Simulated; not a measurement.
# C6B, r2SCAN: a self-consistent calculation at fixed positions

Program: an electronic-structure code (development build), plane waves with its own PAW datasets. The cell is disordered. It was generated, and needn't be a real material.

## Input

Lengths are in Å, energies in eV and positions fractional. Keys for the starting density, mixing and convergence are left out.

```yaml
crystal:
  lattice:
    - [4.187341, -0.00098, -0.53736]
    - [0.21232, 4.373808, 0.262869]
    - [0.210583, 0.132653, 3.57714]
  atoms:
    - { symbol: C, position: [0.092659, 0.533506, 0.835072] }
    - { symbol: C, position: [0.71021, 0.098002, 0.869576] }
    - { symbol: C, position: [0.224407, 0.001457, 0.777256] }
    - { symbol: C, position: [0.934452, 0.829471, 0.346405] }
    - { symbol: C, position: [0.472798, 0.662975, 0.492022] }
    - { symbol: C, position: [0.352502, 0.235328, 0.262929] }
    - { symbol: B, position: [0.854179, 0.340647, 0.352191] }
kpoints:
  mp_grid: { grid: [4, 4, 5], shift: [0.0, 0.5, 0.5] }
magnetization:
  spin_polarized: false
scf:
  occupations: { method: gaussian, width: 0.0466 }
  lower_state_search: "off"
hamiltonian:
  pseudopotentials: { kind: paw }
  xc: r2scan
basis:
  ecutwfc: 500
```

## Result

- Free energy: -1637.0369 eV per cell, -233.8624 eV per atom (its zero depends on the PAW datasets)
- Energy extrapolated to zero smearing: -1637.0345 eV per cell
- Valence electrons: 27
- k-points at the start of the run: 40
- Spin: not polarised

Electrons near each atom are the smooth valence density's integral over a sphere (radii in Å: C 1.06, B 1.15). The spheres may overlap, only waves up to 11 Å⁻¹ are summed, and the values aren't ionic charges.

| Atom | Electrons |
|---|---|
| C 1 | 3.19 |
| C 2 | 3.18 |
| C 3 | 3.21 |
| C 4 | 3.21 |
| C 5 | 3.13 |
| C 6 | 3.22 |
| B 7 | 2.26 |

Long-wave Fourier components of the smooth valence density, as its integral over the cell times exp(-iG·r), in electrons:

| h k l | d, Å | Re | Im |
|---|---|---|---|
| 0 1 0 | 4.360 | 1.60 | -0.53 |
| 1 0 0 | 4.207 | 1.33 | -1.81 |
| 0 0 1 | 3.558 | -1.60 | 0.56 |
| 1 1 0 | 3.102 | -0.27 | 2.06 |
| 1 -1 0 | 2.958 | -0.35 | -0.59 |
| 0 1 1 | 2.907 | 0.63 | -1.61 |
| 1 0 -1 | 2.821 | 0.09 | -0.72 |
| 0 1 -1 | 2.628 | 1.65 | -3.23 |
| 1 0 1 | 2.624 | 2.12 | 0.63 |
| 1 -1 -1 | 2.424 | -1.00 | 3.41 |
| 1 1 1 | 2.361 | -0.20 | 2.46 |
| 1 1 -1 | 2.316 | -2.17 | 1.08 |
| 0 2 0 | 2.180 | 0.13 | -1.59 |
| 1 -1 1 | 2.151 | -3.17 | -3.00 |

This state isn't known to be the ground state.
